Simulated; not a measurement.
# ZrRh3, PBE: a self-consistent calculation at fixed positions

Program: an electronic-structure code (development build), plane waves with its own PAW datasets. The cell is strained, with displaced atoms. It was generated, and needn't be a real material.

## Input

Lengths are in Å, energies in eV and positions fractional. Keys for the starting density, mixing and convergence are left out.

```yaml
crystal:
  lattice:
    - [3.806172, 0.01579, 0.029027]
    - [0.01579, 3.864899, 0.05228]
    - [0.029027, 0.05228, 3.92172]
  atoms:
    - { symbol: Zr, position: [0.987908, 0.986587, 0.006256] }
    - { symbol: Rh, position: [0.006949, 0.51536, 0.497525] }
    - { symbol: Rh, position: [0.500017, 0.000318, 0.484144] }
    - { symbol: Rh, position: [0.492279, 0.489247, 0.010484] }
kpoints:
  mp_grid: { grid: [5, 5, 5], shift: [0.5, 0.0, 0.5] }
magnetization:
  spin_polarized: false
scf:
  occupations: { method: fermi_dirac }
  lower_state_search: "off"
hamiltonian:
  pseudopotentials: { kind: paw }
  xc: pbe
basis:
  ecutwfc: 420
```

## Result

- Free energy: -23394.9279 eV per cell, -5848.7320 eV per atom (its zero depends on the PAW datasets)
- Energy extrapolated to zero smearing: -23394.8780 eV per cell
- Valence electrons: 63
- k-points at the start of the run: 63
- Spin: not polarised

Electrons near each atom are the smooth valence density's integral over a sphere (radii in Å: Zr 1.40, Rh 1.40). The spheres may overlap, only waves up to 11 Å⁻¹ are summed, and the values aren't ionic charges.

| Atom | Electrons |
|---|---|
| Zr 1 | 10.45 |
| Rh 2 | 16.56 |
| Rh 3 | 16.57 |
| Rh 4 | 16.57 |

Long-wave Fourier components of the smooth valence density, as its integral over the cell times exp(-iG·r), in electrons:

| h k l | d, Å | Re | Im |
|---|---|---|---|
| 0 0 1 | 3.920 | -5.09 | -2.64 |
| 0 1 0 | 3.864 | -5.05 | 1.00 |
| 1 0 0 | 3.806 | -5.11 | -0.58 |
| 0 1 1 | 2.789 | -4.61 | -1.58 |
| 1 0 1 | 2.751 | -4.63 | 1.63 |
| 1 1 0 | 2.722 | -4.59 | 3.39 |
| 0 1 -1 | 2.716 | -4.52 | -0.75 |
| 1 0 -1 | 2.711 | -4.54 | -0.90 |
| 1 -1 0 | 2.701 | -4.53 | -0.77 |
| 1 1 1 | 2.268 | 27.6 | 0.66 |
| 1 -1 -1 | 2.232 | 27.1 | 0.01 |
| 1 -1 1 | 2.216 | 26.8 | 0.48 |
| 1 1 -1 | 2.206 | 26.4 | 0.16 |
| 0 0 2 | 1.960 | 22.2 | 0.39 |

This state isn't known to be the ground state.
